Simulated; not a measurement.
# Al2Ag2Te4, PBE: a self-consistent calculation at fixed positions

Program: an electronic-structure code (development build), plane waves with its own PAW datasets. The cell is strained, with displaced atoms. It was generated, and needn't be a real material. It carries a charge of +1 e.

## Input

Lengths are in Å, energies in eV and positions fractional. Keys for the starting density, mixing and convergence are left out.

```yaml
crystal:
  lattice:
    - [0.210371, 6.50677, -0.102929]
    - [6.369998, 0.210371, -0.032706]
    - [3.320911, 3.455271, -6.206216]
  atoms:
    - { symbol: Al, position: [0.493475, 0.499697, 0.005144], spin: 0.125 }
    - { symbol: Al, position: [0.241889, 0.752636, 0.499153], spin: 0.125 }
    - { symbol: Ag, position: [0.998377, 0.999376, 0.995826], spin: 0.125 }
    - { symbol: Ag, position: [0.74841, 0.255336, 0.499457], spin: 0.125 }
    - { symbol: Te, position: [0.370746, 0.376208, 0.751583], spin: 0.125 }
    - { symbol: Te, position: [0.604922, 0.12916, 0.256109], spin: 0.125 }
    - { symbol: Te, position: [0.872883, 0.860432, 0.754815], spin: 0.125 }
    - { symbol: Te, position: [0.130735, 0.630426, 0.249747], spin: 0.125 }
kpoints:
  mp_grid: { grid: [3, 3, 3], shift: [0.5, 0.5, 0.0] }
magnetization:
  spin_polarized: true
scf:
  occupations: { method: fermi_dirac, width: 0.0757 }
hamiltonian:
  pseudopotentials: { kind: paw }
  xc: pbe
basis:
  ecutwfc: 420
total_charge: 1.0
```

## Result

- Free energy: -44185.0427 eV per cell, -5523.1303 eV per atom (its zero depends on the PAW datasets)
- Energy extrapolated to zero smearing: -44184.9950 eV per cell
- Valence electrons: 107
- k-points at the start of the run: 14
- Spin: collinear, with every site's spin moment under 0.01 μB

Electrons near each atom are the smooth valence density's integral over a sphere (radii in Å: Al 1.40, Ag 1.40, Te 1.40). The spheres may overlap, only waves up to 11 Å⁻¹ are summed, and the values aren't ionic charges.

| Atom | Electrons |
|---|---|
| Al 1 | 1.89 |
| Al 2 | 1.89 |
| Ag 3 | 18.01 |
| Ag 4 | 18.01 |
| Te 5 | 14.08 |
| Te 6 | 14.09 |
| Te 7 | 14.11 |
| Te 8 | 14.11 |

Long-wave Fourier components of the smooth valence density, as the integral over the cell of the density times exp(-iG·r), in electrons:

| h k l | d, Å | Re | Im |
|---|---|---|---|
| 0 0 1 | 6.136 | 0.04 | 0.33 |
| 1 0 1 | 5.815 | 14.3 | -12.9 |
| 1 0 0 | 5.668 | 13.5 | 13.3 |
| 0 1 1 | 5.667 | 14.4 | 15.1 |
| 0 1 0 | 5.627 | 13.5 | -13.9 |
| 1 1 1 | 4.699 | -0.02 | -0.22 |
| 1 -1 0 | 4.403 | 0.11 | -2.98 |
| 1 1 2 | 3.784 | 30.8 | -43.9 |
| 1 1 0 | 3.680 | 28.6 | 43.6 |
| 1 -1 1 | 3.603 | 29.6 | 44.2 |
| 1 -1 -1 | 3.552 | 31.6 | -42.1 |
| 1 0 2 | 3.511 | 13.2 | 15.1 |
| 0 1 2 | 3.454 | 13.7 | -12.2 |
| 0 1 -1 | 3.427 | 14.1 | 14.0 |

This state isn't known to be the ground state.
